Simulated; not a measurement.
# KF6Cr, PBE with spin-orbit coupling: a self-consistent calculation at fixed positions

Program: an electronic-structure code (development build), plane waves with its own PAW datasets. The cell is a known structure type with other elements put in, then strained and with its atoms displaced. It was generated, and needn't be a real material.

## Input

Lengths are in Å, energies in eV and positions fractional. Keys for the starting density, mixing and convergence are left out.

```yaml
crystal:
  lattice:
    - [3.729724, 2.123688, 2.47436]
    - [-3.754134, 2.262439, 2.388577]
    - [0.107957, -4.301271, 2.356014]
  atoms:
    - { symbol: K, position: [0.530041, 0.485701, 0.495848] }
    - { symbol: F, position: [0.244596, 0.893432, 0.248246] }
    - { symbol: F, position: [0.259297, 0.271457, 0.930324] }
    - { symbol: F, position: [0.887682, 0.279497, 0.256137] }
    - { symbol: F, position: [0.728454, 0.10632, 0.743623] }
    - { symbol: F, position: [0.117332, 0.751103, 0.771222] }
    - { symbol: F, position: [0.735089, 0.74417, 0.126336] }
    - { symbol: Cr, position: [0.00164, 0.98227, 0.008836], spin: 3, spin_axis: [0.02201, -0.87684, 0.48029] }
kpoints:
  mp_grid: { grid: [4, 4, 4], shift: [0.0, 0.5, 0.0] }
magnetization:
  noncollinear: true
  spin_orbit: true
scf:
  occupations: { method: fermi_dirac, width: 0.0869 }
hamiltonian:
  pseudopotentials: { kind: paw_fr }
  xc: pbe
basis:
  ecutwfc: 420
```

## Result

- Free energy: -9768.1171 eV per cell, -1221.0146 eV per atom (its zero depends on the PAW datasets)
- Energy extrapolated to zero smearing: -9768.0679 eV per cell
- Valence electrons: 65
- k-points at the start of the run: 64
- Spin: spinor wavefunctions
- Total spin moment of the cell: about (0.8, -0.6, 0.1) μB

Electrons near each atom are the smooth valence density's integral over a sphere (radii in Å: K 1.40, F 0.96, Cr 1.40). The spheres may overlap, only waves up to 11 Å⁻¹ are summed, and the values aren't ionic charges. The spin moments are the program's own, under a smooth weight round each atom that overlaps its neighbours', so an atom can show some of a neighbour's spin and they needn't add up to the total.

| Atom | Electrons | Spin moment (x, y, z), μB |
|---|---|---|
| K 1 | 7.83 | 0.00, 0.00, 0.00 |
| F 2 | 6.68 | 0.09, -0.07, 0.01 |
| F 3 | 6.62 | 0.03, -0.03, 0.00 |
| F 4 | 6.63 | 0.01, -0.01, 0.00 |
| F 5 | 6.61 | 0.01, -0.01, 0.00 |
| F 6 | 6.70 | 0.08, -0.07, 0.01 |
| F 7 | 6.63 | 0.05, -0.04, 0.01 |
| Cr 8 | 15.11 | 0.76, -0.61, 0.07 |

Long-wave Fourier components of the smooth valence density, as its integral over the cell times exp(-iG·r), in electrons:

| h k l | d, Å | Re | Im |
|---|---|---|---|
| 1 0 0 | 4.856 | 12.5 | 1.05 |
| 0 1 0 | 4.844 | 12.2 | 0.65 |
| 0 0 1 | 4.769 | 15.1 | -2.71 |
| 0 1 -1 | 3.807 | 12.7 | 1.08 |
| 1 -1 0 | 3.739 | 11.3 | -3.34 |
| 1 0 -1 | 3.686 | 12.9 | -2.07 |
| 1 1 0 | 3.186 | 16.6 | 0.58 |
| 1 0 1 | 3.176 | 16.9 | -4.50 |
| 0 1 1 | 3.098 | 15.7 | 2.08 |
| 1 -1 1 | 3.006 | 11.8 | -2.26 |
| 1 1 -1 | 2.986 | 14.0 | 1.20 |
| 1 -1 -1 | 2.883 | 13.1 | 2.14 |
| 2 0 0 | 2.428 | -5.91 | -3.61 |
| 0 2 0 | 2.422 | -4.70 | 5.15 |

This state isn't known to be the ground state.
